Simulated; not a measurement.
# Cs3PF6, a composed functional: a self-consistent calculation at fixed positions

Program: an electronic-structure code (development build), plane waves with its own PAW datasets. The cell is a known structure type with other elements put in, at an estimated volume. It was generated, and needn't be a real material.

## Input

Lengths are in Å, energies in eV and positions fractional. Keys for the starting density, mixing and convergence are left out.

```yaml
crystal:
  lattice:
    - [0.0, 4.569378, 4.569378]
    - [4.569378, 0.0, 4.569378]
    - [4.569378, 4.569378, 0.0]
  atoms:
    - { symbol: Cs, position: [0.25, 0.25, 0.25] }
    - { symbol: Cs, position: [0.75, 0.75, 0.75] }
    - { symbol: Cs, position: [0.0, 0.0, 0.0] }
    - { symbol: P, position: [0.5, 0.5, 0.5] }
    - { symbol: F, position: [0.7098, 0.2902, 0.2902] }
    - { symbol: F, position: [0.2902, 0.7098, 0.2902] }
    - { symbol: F, position: [0.2902, 0.7098, 0.7098] }
    - { symbol: F, position: [0.7098, 0.2902, 0.7098] }
    - { symbol: F, position: [0.2902, 0.2902, 0.7098] }
    - { symbol: F, position: [0.7098, 0.7098, 0.2902] }
kpoints:
  mp_grid: { grid: [4, 4, 4], shift: [0.0, 0.0, 0.0] }
magnetization:
  spin_polarized: false
scf:
  occupations: { method: fermi_dirac }
  lower_state_search: "off"
hamiltonian:
  pseudopotentials: { kind: paw }
  xc: { exchange: { slater: 0.1, rpbe: 0.9 }, correlation: pbe }
basis:
  ecutwfc: 420
```

## Result

- Free energy: -22576.6661 eV per cell, -2257.6666 eV per atom (its zero depends on the PAW datasets)
- Energy extrapolated to zero smearing: -22576.6661 eV per cell
- Valence electrons: 74
- k-points at the start of the run: 8
- Spin: not polarised

Electrons near each atom are the smooth valence density's integral over a sphere (radii in Å: Cs 1.40, P 1.39, F 0.96). The spheres may overlap, only waves up to 11 Å⁻¹ are summed, and the values aren't ionic charges.

| Atom | Electrons |
|---|---|
| Cs 1 | 6.71 |
| Cs 2 | 6.71 |
| Cs 3 | 6.82 |
| P 4 | 5.30 |
| F 5 | 6.73 |
| F 6 | 6.73 |
| F 7 | 6.73 |
| F 8 | 6.73 |
| F 9 | 6.73 |
| F 10 | 6.73 |

Long-wave Fourier components of the smooth valence density, as its integral over the cell times exp(-iG·r), in electrons:

| h k l | d, Å | Re | Im |
|---|---|---|---|
| 0 0 1 | 5.276 | -7.03 | 0.00 |
| 0 1 0 | 5.276 | -7.03 | 0.00 |
| 1 0 0 | 5.276 | -7.03 | 0.00 |
| 1 1 1 | 5.276 | -7.03 | 0.00 |
| 0 1 1 | 4.569 | 12.0 | 0.00 |
| 1 0 1 | 4.569 | 12.0 | 0.00 |
| 1 1 0 | 4.569 | 12.0 | 0.00 |
| 0 1 -1 | 3.231 | 3.59 | 0.00 |
| 1 0 -1 | 3.231 | 3.59 | 0.00 |
| 1 1 2 | 3.231 | 3.59 | 0.00 |
| 1 2 1 | 3.231 | 3.59 | 0.00 |
| 1 -1 0 | 3.231 | 3.59 | 0.00 |
| 2 1 1 | 3.231 | 3.59 | 0.00 |
| 0 1 2 | 2.755 | 3.21 | 0.00 |

This state isn't known to be the ground state.
